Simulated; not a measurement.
# AgSbLi2, HSE06: a self-consistent calculation at fixed positions

Program: an electronic-structure code (development build), plane waves with its own PAW datasets. The cell is strained, with displaced atoms. It was generated, and needn't be a real material.

## Input

Lengths are in Å, energies in eV and positions fractional. Keys for the starting density, mixing and convergence are left out.

```yaml
crystal:
  lattice:
    - [-0.007115, 3.265656, 3.265005]
    - [3.275336, -0.009182, 3.267072]
    - [3.273536, 3.265923, -0.007383]
  atoms:
    - { symbol: Ag, position: [0.7522, 0.732826, 0.728977] }
    - { symbol: Sb, position: [0.039411, 0.007526, 0.992274] }
    - { symbol: Li, position: [0.30341, 0.243268, 0.207895] }
    - { symbol: Li, position: [0.510954, 0.48937, 0.482937] }
kpoints:
  mp_grid: { grid: [3, 3, 3], shift: [0, 0, 0] }
magnetization:
  spin_polarized: false
scf:
  occupations: { method: fermi_dirac }
hamiltonian:
  pseudopotentials: { kind: paw }
  xc: hse06
basis:
  ecutwfc: 420
```

## Result

The hybrid ran on the mesh above. Its free energy and density were then corrected to a 5×5×5 mesh, by adding the change that a PBE run showed between the two meshes.

- Free energy: -14494.0375 eV per cell, -3623.5094 eV per atom (its zero depends on the PAW datasets)
- Valence electrons: 40
- k-points at the start of the run: 14
- Spin: not polarised

Electrons near each atom are the smooth valence density's integral over a sphere (radii in Å: Ag 1.40, Sb 1.40, Li 1.40). The spheres may overlap, only waves up to 11 Å⁻¹ are summed, and the values aren't ionic charges.

| Atom | Electrons |
|---|---|
| Ag 1 | 18.17 |
| Sb 2 | 13.25 |
| Li 3 | 2.74 |
| Li 4 | 2.61 |

Long-wave Fourier components of the smooth valence density, as the integral over the cell of the density times exp(-iG·r), in electrons:

| h k l | d, Å | Re | Im |
|---|---|---|---|
| 0 1 0 | 3.784 | 7.03 | 11.8 |
| 0 0 1 | 3.781 | 7.15 | 12.7 |
| 1 0 0 | 3.781 | 7.71 | 10.1 |
| 1 1 1 | 3.770 | 11.5 | -14.9 |
| 0 1 1 | 3.278 | -3.44 | -3.45 |
| 1 0 1 | 3.270 | -3.98 | -3.27 |
| 1 1 0 | 3.270 | -4.16 | -3.49 |
| 1 -1 0 | 2.318 | 19.7 | -3.38 |
| 1 0 -1 | 2.317 | 19.3 | -4.63 |
| 0 1 -1 | 2.316 | 20.0 | -1.31 |
| 1 2 1 | 2.313 | 19.1 | 1.62 |
| 1 1 2 | 2.312 | 19.2 | 2.89 |
| 2 1 1 | 2.309 | 18.8 | -1.61 |
| 1 -1 -1 | 1.978 | 2.93 | -7.83 |

This state isn't known to be the ground state.
